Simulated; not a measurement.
# ZnCl2, r2SCAN: a self-consistent calculation at fixed positions

Program: an electronic-structure code (development build), plane waves with its own PAW datasets. The cell is a known structure type with other elements put in, at an estimated volume. It was generated, and needn't be a real material.

## Input

Lengths are in Å, energies in eV and positions fractional. Keys for the starting density, mixing and convergence are left out.

```yaml
crystal:
  lattice:
    - [3.727708, 0.0, 0.0]
    - [-1.863854, 3.228291, 0.0]
    - [0.0, -2.152191, 5.93707]
  atoms:
    - { symbol: Zn, position: [0.0, 0.0, 0.0] }
    - { symbol: Cl, position: [0.25, 0.5, 0.75] }
    - { symbol: Cl, position: [0.75, 0.5, 0.25] }
kpoints:
  mp_grid: { grid: [6, 6, 3], shift: [0.0, 0.0, 0.5] }
magnetization:
  spin_polarized: false
scf:
  occupations: { method: fermi_dirac, width: 0.0821 }
  lower_state_search: "off"
hamiltonian:
  pseudopotentials: { kind: paw }
  xc: r2scan
basis:
  ecutwfc: 500
```

## Result

- Free energy: -5496.4056 eV per cell, -1832.1352 eV per atom (its zero depends on the PAW datasets)
- Energy extrapolated to zero smearing: -5496.4056 eV per cell
- Valence electrons: 26
- k-points at the start of the run: 34
- Spin: not polarised

Electrons near each atom are the smooth valence density's integral over a sphere (radii in Å: Zn 1.40, Cl 1.28). The spheres may overlap, only waves up to 11 Å⁻¹ are summed, and the values aren't ionic charges.

| Atom | Electrons |
|---|---|
| Zn 1 | 10.81 |
| Cl 2 | 6.17 |
| Cl 3 | 6.17 |

Long-wave Fourier components of the smooth valence density, as the integral over the cell of the density times exp(-iG·r), in electrons:

| h k l | d, Å | Re | Im |
|---|---|---|---|
| 0 0 1 | 5.937 | 10.6 | 0.00 |
| 0 1 -1 | 3.176 | 8.55 | 0.00 |
| 1 0 0 | 3.176 | 8.55 | 0.00 |
| 1 -1 0 | 3.176 | 8.55 | 0.00 |
| 0 1 0 | 3.035 | 1.29 | 0.00 |
| 1 0 -1 | 3.035 | 1.29 | 0.00 |
| 1 -1 1 | 3.035 | 1.29 | 0.00 |
| 0 0 2 | 2.969 | 1.47 | 0.00 |
| 0 1 -2 | 2.614 | 13.3 | 0.00 |
| 1 0 1 | 2.614 | 13.3 | 0.00 |
| 1 -1 -1 | 2.614 | 13.3 | 0.00 |
| 0 1 1 | 2.392 | 7.24 | 0.00 |
| 1 0 -2 | 2.392 | 7.24 | 0.00 |
| 1 -1 2 | 2.392 | 7.24 | 0.00 |

This state isn't known to be the ground state.
